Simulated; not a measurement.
# LiCu2Sr2O6, r2SCAN +U: a self-consistent calculation at fixed positions

Program: an electronic-structure code (development build), plane waves with its own PAW datasets. The cell is a known structure type with other elements put in, then strained and with its atoms displaced. It was generated, and needn't be a real material.

## Input

Lengths are in Å, energies in eV and positions fractional. Keys for the starting density, mixing and convergence are left out.

```yaml
crystal:
  lattice:
    - [2.718062, 4.26981, 0.022071]
    - [2.778992, -4.309886, -0.041869]
    - [2.321922, -0.056853, -5.479475]
  atoms:
    - { symbol: Li, position: [0.999475, 0.997005, 0.003866] }
    - { symbol: Cu, position: [0.652038, 0.323345, 0.005184] }
    - { symbol: Cu, position: [0.324179, 0.662093, 0.00981] }
    - { symbol: Sr, position: [0.167123, 0.80871, 0.50929] }
    - { symbol: Sr, position: [0.850807, 0.19259, 0.466756] }
    - { symbol: O, position: [0.353375, 0.043099, 0.803325] }
    - { symbol: O, position: [0.94963, 0.640392, 0.224986] }
    - { symbol: O, position: [0.633841, 0.968717, 0.211] }
    - { symbol: O, position: [0.044613, 0.387274, 0.753908] }
    - { symbol: O, position: [0.737989, 0.76404, 0.846734] }
    - { symbol: O, position: [0.24422, 0.251539, 0.159598] }
kpoints:
  mp_grid: { grid: [4, 4, 4], shift: [0.0, 0.5, 0.5] }
magnetization:
  spin_polarized: false
scf:
  occupations: { method: cold, width: 0.0285 }
  lower_state_search: "off"
hamiltonian:
  pseudopotentials: { kind: paw }
  xc: r2scan
  hubbard:
    projectors: all-electron-ortho-atomic
    sites: [{ species: Cu, l: d, u: 3.46, j: 0.77 }]
basis:
  ecutwfc: 500
```

## Result

- Free energy: -23985.3956 eV per cell, -2180.4905 eV per atom (its zero depends on the PAW datasets)
- Energy extrapolated to zero smearing: -23985.3957 eV per cell
- Valence electrons: 97
- k-points at the start of the run: 32
- Spin: not polarised

Electrons near each atom are the smooth valence density's integral over a sphere (radii in Å: Li 1.40, Cu 1.40, Sr 1.40, O 0.95). The spheres may overlap, only waves up to 11 Å⁻¹ are summed, and the values aren't ionic charges.

| Atom | Electrons |
|---|---|
| Li 1 | 4.68 |
| Cu 2 | 18.88 |
| Cu 3 | 19.04 |
| Sr 4 | 8.51 |
| Sr 5 | 8.43 |
| O 6 | 5.56 |
| O 7 | 5.65 |
| O 8 | 5.65 |
| O 9 | 5.66 |
| O 10 | 5.60 |
| O 11 | 5.67 |

Eigenvalues of the Hubbard occupation matrices (for one spin):

- Cu 2 3d: 0.71 0.94 0.99 1.00 1.00
- Cu 3 3d: 0.70 0.95 0.99 0.99 1.00

Long-wave Fourier components of the smooth valence density, as its integral over the cell times exp(-iG·r), in electrons:

| h k l | d, Å | Re | Im |
|---|---|---|---|
| 0 0 1 | 5.471 | 32.4 | -3.00 |
| 0 1 0 | 4.369 | -5.48 | -0.46 |
| 1 0 0 | 4.340 | -4.02 | -1.75 |
| 1 -1 0 | 4.289 | -20.7 | 0.14 |
| 0 1 1 | 4.198 | -15.5 | -0.43 |
| 1 0 1 | 4.128 | -19.1 | -0.62 |
| 1 -1 -1 | 3.400 | -3.77 | -1.91 |
| 1 -1 1 | 3.352 | -2.18 | -0.50 |
| 1 0 -1 | 2.957 | -21.1 | -1.00 |
| 0 1 -1 | 2.950 | -13.2 | -0.17 |
| 0 1 2 | 2.796 | -12.6 | 3.10 |
| 1 0 2 | 2.762 | -17.5 | -1.21 |
| 1 1 1 | 2.741 | 22.4 | 1.87 |
| 0 0 2 | 2.735 | 18.5 | -1.87 |

This state isn't known to be the ground state.
